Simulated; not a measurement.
# C2F2H4, a composed functional: a self-consistent calculation at fixed positions

Program: an electronic-structure code (development build), plane waves with its own PAW datasets. The system is an isolated atom, molecule or cluster in a periodic box.

## Input

Lengths are in Å, energies in eV and positions fractional. Keys for the starting density, mixing and convergence are left out.

```yaml
crystal:
  lattice:
    - [12.439097, 0.0, 0.0]
    - [0.0, 13.37312, 0.0]
    - [0.0, 0.0, 13.133725]
  atoms:
    - { symbol: C, position: [0.481326455, 0.460900423, 0.543248283] }
    - { symbol: C, position: [0.511527457, 0.519715545, 0.44914854] }
    - { symbol: F, position: [0.56662691, 0.462006767, 0.608078554] }
    - { symbol: H, position: [0.463763549, 0.384905583, 0.521730356] }
    - { symbol: H, position: [0.413807241, 0.494184572, 0.579975587] }
    - { symbol: H, position: [0.586192759, 0.493983455, 0.419548939] }
    - { symbol: H, position: [0.449476124, 0.512286086, 0.391921446] }
    - { symbol: F, position: [0.521898502, 0.615094417, 0.47295675] }
kpoints:
  mp_grid: { grid: [1, 1, 1], shift: [0.0, 0.0, 0.0] }
magnetization:
  spin_polarized: false
scf:
  occupations: { method: gaussian, width: 0.0112 }
  lower_state_search: "off"
hamiltonian:
  pseudopotentials: { kind: paw }
  xc: { exchange: { pbe: 0.13, rpbe: 0.87 }, correlation: pbesol }
basis:
  ecutwfc: 420
```

## Result

- Free energy: -2193.0326 eV per cell, -274.1291 eV per atom (its zero depends on the PAW datasets)
- Energy extrapolated to zero smearing: -2193.0326 eV per cell
- Valence electrons: 26
- k-points at the start of the run: 1
- Spin: not polarised

Electrons near each atom are the smooth valence density's integral over a sphere (radii in Å: C 1.06, F 0.96, H 0.66). The spheres may overlap, only waves up to 11 Å⁻¹ are summed, and the values aren't ionic charges.

| Atom | Electrons |
|---|---|
| C 1 | 5.01 |
| C 2 | 5.17 |
| F 3 | 6.85 |
| H 4 | 0.91 |
| H 5 | 0.92 |
| H 6 | 0.93 |
| H 7 | 0.91 |
| F 8 | 6.90 |

Long-wave Fourier components of the smooth valence density, as its integral over the cell times exp(-iG·r), in electrons:

| h k l | d, Å | Re | Im |
|---|---|---|---|
| 0 1 0 | 13.373 | -23.1 | 1.93 |
| 0 0 1 | 13.134 | -23.0 | 2.61 |
| 1 0 0 | 12.439 | -24.3 | 3.18 |
| 0 1 1 | 9.370 | 22.6 | -4.92 |
| 0 1 -1 | 9.370 | 18.0 | 0.48 |
| 1 1 0 | 9.108 | 21.4 | -4.91 |
| 1 -1 0 | 9.108 | 21.8 | -0.84 |
| 1 0 1 | 9.031 | 20.5 | -4.77 |
| 1 0 -1 | 9.031 | 22.7 | -0.32 |
| 1 1 1 | 7.484 | -19.7 | 7.33 |
| 1 1 -1 | 7.484 | -17.6 | 1.79 |
| 1 -1 1 | 7.484 | -16.1 | 1.85 |
| 1 -1 -1 | 7.484 | -22.7 | -1.87 |
| 0 2 0 | 6.687 | 16.0 | -1.89 |

This state isn't known to be the ground state.
